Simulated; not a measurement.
# P2K4Be, r2SCAN: a self-consistent calculation at fixed positions

Program: an electronic-structure code (development build), plane waves with its own PAW datasets. The cell matches entry 8104383 of the Crystallography Open Database, at 1.005 times its volume per atom.

## Input

Lengths are in Å, energies in eV and positions fractional. Keys for the starting density, mixing and convergence are left out.

```yaml
crystal:
  lattice:
    - [5.597534, 0.0, 0.0]
    - [-2.798767, 4.847607, 0.0]
    - [0.0, -3.231734, 8.391623]
  atoms:
    - { symbol: P, position: [0.07885, 0.1577, 0.23655] }
    - { symbol: P, position: [0.92115, 0.8423, 0.76345] }
    - { symbol: K, position: [0.37662, 0.75324, 0.12986] }
    - { symbol: K, position: [0.62338, 0.24676, 0.87014] }
    - { symbol: K, position: [0.20862, 0.41724, 0.62586] }
    - { symbol: K, position: [0.79138, 0.58276, 0.37414] }
    - { symbol: Be, position: [0.0, 0.0, 0.0] }
kpoints:
  mp_grid: { grid: [4, 4, 2], shift: [0.0, 0.5, 0.0] }
magnetization:
  spin_polarized: false
scf:
  occupations: { method: fermi_dirac }
  lower_state_search: "off"
hamiltonian:
  pseudopotentials: { kind: paw }
  xc: r2scan
basis:
  ecutwfc: 500
```

## Result

- Free energy: -7785.2155 eV per cell, -1112.1736 eV per atom (its zero depends on the PAW datasets)
- Energy extrapolated to zero smearing: -7785.2155 eV per cell
- Valence electrons: 48
- k-points at the start of the run: 12
- Spin: not polarised

Electrons near each atom are the smooth valence density's integral over a sphere (radii in Å: P 1.39, K 1.40, Be 1.31). The spheres may overlap, only waves up to 11 Å⁻¹ are summed, and the values aren't ionic charges.

| Atom | Electrons |
|---|---|
| P 1 | 4.47 |
| P 2 | 4.47 |
| K 3 | 7.84 |
| K 4 | 7.84 |
| K 5 | 7.83 |
| K 6 | 7.83 |
| Be 7 | 2.18 |

Long-wave Fourier components of the smooth valence density, as its integral over the cell times exp(-iG·r), in electrons:

| h k l | d, Å | Re | Im |
|---|---|---|---|
| 0 0 1 | 8.392 | 2.22 | 0.00 |
| 0 1 -1 | 4.760 | 1.49 | 0.00 |
| 1 0 0 | 4.760 | 1.49 | 0.00 |
| 1 -1 0 | 4.760 | 1.49 | 0.00 |
| 0 1 0 | 4.524 | -6.30 | 0.00 |
| 1 0 -1 | 4.524 | -6.30 | 0.00 |
| 1 -1 1 | 4.524 | -6.30 | 0.00 |
| 0 0 2 | 4.196 | -6.49 | 0.00 |
| 0 1 -2 | 3.841 | -7.42 | 0.00 |
| 1 0 1 | 3.841 | -7.42 | 0.00 |
| 1 -1 -1 | 3.841 | -7.42 | 0.00 |
| 0 1 1 | 3.492 | 16.3 | 0.00 |
| 1 0 -2 | 3.492 | 16.3 | 0.00 |
| 1 -1 2 | 3.492 | 16.3 | 0.00 |

This state isn't known to be the ground state.
